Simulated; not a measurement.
# CuO2Cr, a composed functional: a self-consistent calculation at fixed positions

Program: an electronic-structure code (development build), plane waves with its own PAW datasets. The cell is strained, with displaced atoms. It was generated, and needn't be a real material.

## Input

Lengths are in Å, energies in eV and positions fractional. Keys for the starting density, mixing and convergence are left out.

```yaml
crystal:
  lattice:
    - [2.856257, -0.01482, 0.004395]
    - [-1.440963, 2.471195, 0.016469]
    - [0.016982, -1.601201, 5.619688]
  atoms:
    - { symbol: Cu, position: [0.969135, 0.95289, 0.987379], spin: 1.0 }
    - { symbol: O, position: [0.120437, 0.163577, 0.319414], spin: 0.0 }
    - { symbol: O, position: [0.885194, 0.783359, 0.676678], spin: 0.0 }
    - { symbol: Cr, position: [0.50795, 0.981625, 0.513564], spin: 3.0 }
kpoints:
  mp_grid: { grid: [5, 5, 2], shift: [0, 0, 0] }
magnetization:
  spin_polarized: true
scf:
  occupations: { method: fermi_dirac, width: 0.0654 }
hamiltonian:
  pseudopotentials: { kind: paw }
  xc:
    exchange: pbe
    correlation: pbe
    exx: [{ coeff: 0.256, omega: 0.693 }, { coeff: 0.043 }]
basis:
  ecutwfc: 420
```

## Result

The hybrid ran on the mesh above. Its free energy and density were then corrected to a 7×7×3 mesh, by adding the change that a PBE run showed between the two meshes.

- Free energy: -11136.2177 eV per cell, -2784.0544 eV per atom (its zero depends on the PAW datasets)
- Valence electrons: 45
- k-points at the start of the run: 26
- Spin: collinear
- Total spin moment of the cell: about 3.0 μB

Electrons near each atom are the smooth valence density's integral over a sphere (radii in Å: Cu 1.40, O 0.95, Cr 1.40). The spheres may overlap, only waves up to 11 Å⁻¹ are summed, and the values aren't ionic charges. The spin moments are the program's own, from other spheres that don't overlap.

| Atom | Electrons | Spin moment, μB |
|---|---|---|
| Cu 1 | 19.20 | 0.01 |
| O 2 | 5.82 | 0.02 |
| O 3 | 5.98 | 0.03 |
| Cr 4 | 14.78 | 2.27 |

Long-wave Fourier components of the smooth valence density, as its integral over the cell times exp(-iG·r), in electrons:

| h k l | d, Å | Re | Im |
|---|---|---|---|
| 0 0 1 | 5.632 | 0.43 | 2.31 |
| 0 0 2 | 2.816 | 17.5 | 0.62 |
| 1 -1 0 | 2.458 | 11.9 | -1.30 |
| 1 0 0 | 2.438 | 10.5 | 2.83 |
| 0 1 -1 | 2.433 | 10.0 | 1.99 |
| 1 -1 1 | 2.378 | 20.5 | -2.23 |
| 0 1 0 | 2.374 | 22.8 | 5.13 |
| 1 0 -1 | 2.355 | 22.6 | 1.65 |
| 1 -1 -1 | 2.144 | 13.8 | -1.74 |
| 1 0 1 | 2.135 | 12.5 | 2.33 |
| 0 1 -2 | 2.114 | 12.4 | 2.72 |
| 0 1 1 | 2.005 | -2.01 | 2.94 |
| 1 -1 2 | 1.996 | -0.23 | 3.70 |
| 1 0 -2 | 1.979 | -1.09 | -0.15 |

This state isn't known to be the ground state.
